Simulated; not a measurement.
# S3N3Ge, HSE06: a self-consistent calculation at fixed positions

Program: an electronic-structure code (development build), plane waves with its own PAW datasets. The cell is a known structure type with other elements put in, at an estimated volume. It was generated, and needn't be a real material.

## Input

Lengths are in Å, energies in eV and positions fractional. Keys for the starting density, mixing and convergence are left out.

```yaml
crystal:
  lattice:
    - [3.425751, 0.0, 0.0]
    - [0.0, 3.470382, 0.0]
    - [0.0, 0.0, 8.528107]
  atoms:
    - { symbol: S, position: [0.0, 0.0, 0.0] }
    - { symbol: S, position: [0.5, 0.5, 0.267] }
    - { symbol: S, position: [0.5, 0.5, 0.733] }
    - { symbol: "N", position: [0.5, 0.5, 0.0] }
    - { symbol: "N", position: [0.0, 0.0, 0.3263] }
    - { symbol: "N", position: [0.0, 0.0, 0.6737] }
    - { symbol: Ge, position: [0.0, 0.0, 0.5] }
kpoints:
  mp_grid: { grid: [4, 4, 1], shift: [0, 0, 0] }
magnetization:
  spin_polarized: false
scf:
  occupations: { method: fermi_dirac }
hamiltonian:
  pseudopotentials: { kind: paw }
  xc: hse06
basis:
  ecutwfc: 420
```

## Result

The hybrid ran on the mesh above. Its free energy and density were then corrected to a 5×5×2 mesh, by adding the change that a PBE run showed between the two meshes.

- Free energy: -8134.6064 eV per cell, -1162.0866 eV per atom (its zero depends on the PAW datasets)
- Valence electrons: 47
- k-points at the start of the run: 9
- Spin: not polarised

Electrons near each atom are the smooth valence density's integral over a sphere (radii in Å: S 1.32, N 1.02, Ge 1.40). The spheres may overlap, only waves up to 11 Å⁻¹ are summed, and the values aren't ionic charges.

| Atom | Electrons |
|---|---|
| S 1 | 4.85 |
| S 2 | 4.84 |
| S 3 | 4.84 |
| N 4 | 4.27 |
| N 5 | 5.10 |
| N 6 | 5.10 |
| Ge 7 | 15.44 |

Long-wave Fourier components of the smooth valence density, as its integral over the cell times exp(-iG·r), in electrons:

| h k l | d, Å | Re | Im |
|---|---|---|---|
| 0 0 1 | 8.528 | -8.50 | 0.00 |
| 0 0 2 | 4.264 | 6.67 | 0.00 |
| 0 1 0 | 3.470 | 11.3 | 0.00 |
| 1 0 0 | 3.426 | 11.2 | 0.00 |
| 0 1 1 | 3.214 | -13.1 | 0.00 |
| 0 1 -1 | 3.214 | -13.1 | 0.00 |
| 1 0 1 | 3.179 | -13.0 | 0.00 |
| 1 0 -1 | 3.179 | -13.0 | 0.00 |
| 0 0 3 | 2.843 | 3.89 | 0.00 |
| 0 1 2 | 2.692 | 8.37 | 0.00 |
| 0 1 -2 | 2.692 | 8.37 | 0.00 |
| 1 0 2 | 2.671 | 8.25 | 0.00 |
| 1 0 -2 | 2.671 | 8.25 | 0.00 |
| 1 1 0 | 2.438 | 21.5 | 0.00 |

This state isn't known to be the ground state.
